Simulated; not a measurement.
# H4Ti2Fe2, PBE: a self-consistent calculation at fixed positions

Program: an electronic-structure code (development build), plane waves with its own PAW datasets. The cell matches entry 1525207 of the Crystallography Open Database, at 1.016 times its volume per atom.

## Input

Lengths are in Å, energies in eV and positions fractional. Keys for the starting density, mixing and convergence are left out.

```yaml
crystal:
  lattice:
    - [4.733783, 0.0, 0.0]
    - [-0.579647, 4.687018, 0.0]
    - [0.0, 0.0, 2.850525]
  atoms:
    - { symbol: H, position: [0.0, 0.0, 0.0] }
    - { symbol: Ti, position: [0.274, 0.231, 0.5] }
    - { symbol: Ti, position: [0.726, 0.769, 0.5] }
    - { symbol: H, position: [0.5, 0.0, 0.0] }
    - { symbol: H, position: [0.0, 0.5, 0.5] }
    - { symbol: H, position: [0.5, 0.5, 0.0] }
    - { symbol: Fe, position: [0.2, 0.736, 0.0] }
    - { symbol: Fe, position: [0.8, 0.264, 0.0] }
kpoints:
  mp_grid: { grid: [4, 4, 6], shift: [0.5, 0.0, 0.5] }
magnetization:
  spin_polarized: false
scf:
  occupations: { method: fermi_dirac }
  lower_state_search: "off"
hamiltonian:
  pseudopotentials: { kind: paw }
  xc: pbe
basis:
  ecutwfc: 420
```

## Result

- Free energy: -14025.7525 eV per cell, -1753.2191 eV per atom (its zero depends on the PAW datasets)
- Energy extrapolated to zero smearing: -14025.6550 eV per cell
- Valence electrons: 60
- k-points at the start of the run: 24
- Spin: not polarised

Electrons near each atom are the smooth valence density's integral over a sphere (radii in Å: H 0.66, Ti 1.40, Fe 1.40). The spheres may overlap, only waves up to 11 Å⁻¹ are summed, and the values aren't ionic charges.

| Atom | Electrons |
|---|---|
| H 1 | 0.76 |
| Ti 2 | 11.09 |
| Ti 3 | 11.09 |
| H 4 | 0.71 |
| H 5 | 0.69 |
| H 6 | 0.69 |
| Fe 7 | 16.09 |
| Fe 8 | 16.09 |

Long-wave Fourier components of the smooth valence density, as its integral over the cell times exp(-iG·r), in electrons:

| h k l | d, Å | Re | Im |
|---|---|---|---|
| 1 0 0 | 4.698 | 5.70 | 0.00 |
| 0 1 0 | 4.687 | -0.14 | 0.00 |
| 1 -1 0 | 3.543 | -8.53 | 0.00 |
| 1 1 0 | 3.131 | 6.59 | 0.00 |
| 0 0 1 | 2.850 | 9.52 | 0.00 |
| 1 0 1 | 2.437 | 6.92 | 0.00 |
| 1 0 -1 | 2.437 | 6.92 | 0.00 |
| 0 1 1 | 2.436 | -2.12 | 0.00 |
| 0 1 -1 | 2.436 | -2.12 | 0.00 |
| 2 0 0 | 2.349 | -24.7 | 0.00 |
| 0 2 0 | 2.344 | -28.2 | 0.00 |
| 1 -1 1 | 2.221 | -27.5 | 0.00 |
| 1 -1 -1 | 2.221 | -27.5 | 0.00 |
| 2 -1 0 | 2.212 | -13.8 | 0.00 |

This state isn't known to be the ground state.
